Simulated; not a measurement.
# CoS4Mo2, LDA with spin-orbit coupling: a self-consistent calculation at fixed positions

Program: an electronic-structure code (development build), plane waves with its own PAW datasets. The cell is strained, with displaced atoms. It was generated, and needn't be a real material.

## Input

Lengths are in Å, energies in eV and positions fractional. Keys for the starting density, mixing and convergence are left out.

```yaml
crystal:
  lattice:
    - [-0.003343, 3.331964, -0.010849]
    - [3.630573, -1.686842, 5.128096]
    - [2.846929, 0.014183, -5.156213]
  atoms:
    - { symbol: Co, position: [0.02527, 0.975558, 0.967478], spin: 3, spin_axis: [-0.41113, -0.38504, 0.82627] }
    - { symbol: S, position: [0.345061, 0.697637, 0.99686] }
    - { symbol: S, position: [0.66323, 0.275447, 0.996457] }
    - { symbol: S, position: [0.129721, 0.237818, 0.436192] }
    - { symbol: S, position: [0.907186, 0.797276, 0.582175] }
    - { symbol: Mo, position: [0.256722, 0.537038, 0.323594], spin: 2, spin_axis: [-0.41113, -0.38504, 0.82627] }
    - { symbol: Mo, position: [0.728288, 0.500803, 0.70036], spin: 2, spin_axis: [-0.41113, -0.38504, 0.82627] }
kpoints:
  mp_grid: { grid: [6, 3, 4], shift: [0.0, 0.0, 0.0] }
magnetization:
  noncollinear: true
  spin_orbit: true
scf:
  occupations: { method: fermi_dirac, width: 0.0288 }
hamiltonian:
  pseudopotentials: { kind: paw_fr }
  xc: lda
basis:
  ecutwfc: 420
```

## Result

- Free energy: -18233.1514 eV per cell, -2604.7359 eV per atom (its zero depends on the PAW datasets)
- Energy extrapolated to zero smearing: -18233.1449 eV per cell
- Valence electrons: 69
- k-points at the start of the run: 72
- Spin: spinor wavefunctions, with every site's spin moment under 0.01 μB

Electrons near each atom are the smooth valence density's integral over a sphere (radii in Å: Co 1.39, S 1.32, Mo 1.40). The spheres may overlap, only waves up to 11 Å⁻¹ are summed, and the values aren't ionic charges.

| Atom | Electrons |
|---|---|
| Co 1 | 16.98 |
| S 2 | 5.63 |
| S 3 | 5.40 |
| S 4 | 5.66 |
| S 5 | 5.90 |
| Mo 6 | 13.02 |
| Mo 7 | 13.18 |

Long-wave Fourier components of the smooth valence density, as its integral over the cell times exp(-iG·r), in electrons:

| h k l | d, Å | Re | Im |
|---|---|---|---|
| 0 1 0 | 5.653 | -8.11 | 4.71 |
| 0 0 1 | 5.304 | 7.31 | 4.43 |
| 0 1 -1 | 5.141 | 21.4 | -1.31 |
| 0 1 1 | 3.230 | 15.2 | 3.50 |
| 1 -1 0 | 3.200 | 12.5 | -3.67 |
| 1 0 0 | 3.192 | 12.6 | -2.54 |
| 0 2 -1 | 3.120 | 10.8 | 0.16 |
| 0 1 -2 | 2.943 | 19.3 | -2.87 |
| 1 -1 1 | 2.906 | 20.9 | 0.39 |
| 1 0 -1 | 2.893 | 21.1 | -2.43 |
| 0 2 0 | 2.826 | 17.1 | 0.68 |
| 0 0 2 | 2.652 | 7.91 | 6.09 |
| 1 -1 -1 | 2.600 | -7.97 | -8.56 |
| 1 0 1 | 2.599 | -5.78 | 1.54 |

This state isn't known to be the ground state.
